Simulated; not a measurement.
# S5PdTa2, a composed functional: a self-consistent calculation at fixed positions

Program: an electronic-structure code (development build), plane waves with its own PAW datasets. The cell is a crystal's, with a point defect. It was generated, and needn't be a real material.

## Input

Lengths are in Å, energies in eV and positions fractional. Keys for the starting density, mixing and convergence are left out.

```yaml
crystal:
  lattice:
    - [-0.004812, 3.274925, 0.010722]
    - [5.840725, -1.64613, 0.018508]
    - [-1.596696, 1.610329, -8.855039]
  atoms:
    - { symbol: S, position: [0.032529, 0.787376, 0.7623] }
    - { symbol: S, position: [0.998479, 0.220101, 0.235111] }
    - { symbol: Pd, position: [0.992115, 0.0081, 0.99809] }
    - { symbol: S, position: [0.775592, 0.675649, 0.126739] }
    - { symbol: S, position: [0.234577, 0.324612, 0.876286] }
    - { symbol: Ta, position: [0.305242, 0.905919, 0.294576] }
    - { symbol: Ta, position: [0.671483, 0.0776, 0.70355] }
    - { symbol: S, position: [0.301124, 0.22506, 0.542541] }
kpoints:
  mp_grid: { grid: [6, 3, 2], shift: [0.5, 0.5, 0.5] }
magnetization:
  spin_polarized: false
scf:
  occupations: { method: fermi_dirac }
  lower_state_search: "off"
hamiltonian:
  pseudopotentials: { kind: paw }
  xc:
    exchange: { pbe: { weight: 1.0, kappa: 0.886, mu: 0.2062 } }
    correlation: pbe
basis:
  ecutwfc: 420
```

## Result

- Free energy: -31299.5626 eV per cell, -3912.4453 eV per atom (its zero depends on the PAW datasets)
- Energy extrapolated to zero smearing: -31299.5089 eV per cell
- Valence electrons: 74
- k-points at the start of the run: 18
- Spin: not polarised

Electrons near each atom are the smooth valence density's integral over a sphere (radii in Å: S 1.32, Pd 1.40, Ta 1.40). The spheres may overlap, only waves up to 11 Å⁻¹ are summed, and the values aren't ionic charges.

| Atom | Electrons |
|---|---|
| S 1 | 5.50 |
| S 2 | 5.39 |
| Pd 3 | 17.58 |
| S 4 | 5.42 |
| S 5 | 5.42 |
| Ta 6 | 11.04 |
| Ta 7 | 11.26 |
| S 8 | 5.46 |

Long-wave Fourier components of the smooth valence density, as its integral over the cell times exp(-iG·r), in electrons:

| h k l | d, Å | Re | Im |
|---|---|---|---|
| 0 0 1 | 8.854 | 13.7 | 1.56 |
| 0 1 0 | 5.742 | 32.1 | -4.71 |
| 0 1 -1 | 5.273 | -0.84 | 2.25 |
| 0 1 1 | 4.463 | 14.2 | 3.93 |
| 0 0 2 | 4.427 | -5.47 | -2.14 |
| 0 1 -2 | 3.860 | 1.63 | -4.29 |
| 0 1 2 | 3.234 | 0.21 | -4.07 |
| 1 0 0 | 3.128 | 11.7 | -2.97 |
| 1 -1 1 | 3.127 | 12.0 | 2.62 |
| 1 -1 0 | 3.081 | 8.42 | -0.51 |
| 1 0 1 | 3.068 | 8.62 | 1.89 |
| 0 0 3 | 2.951 | 14.3 | 2.59 |
| 0 2 -1 | 2.889 | 3.28 | -1.06 |
| 0 2 0 | 2.871 | 7.48 | -1.20 |

This state isn't known to be the ground state.
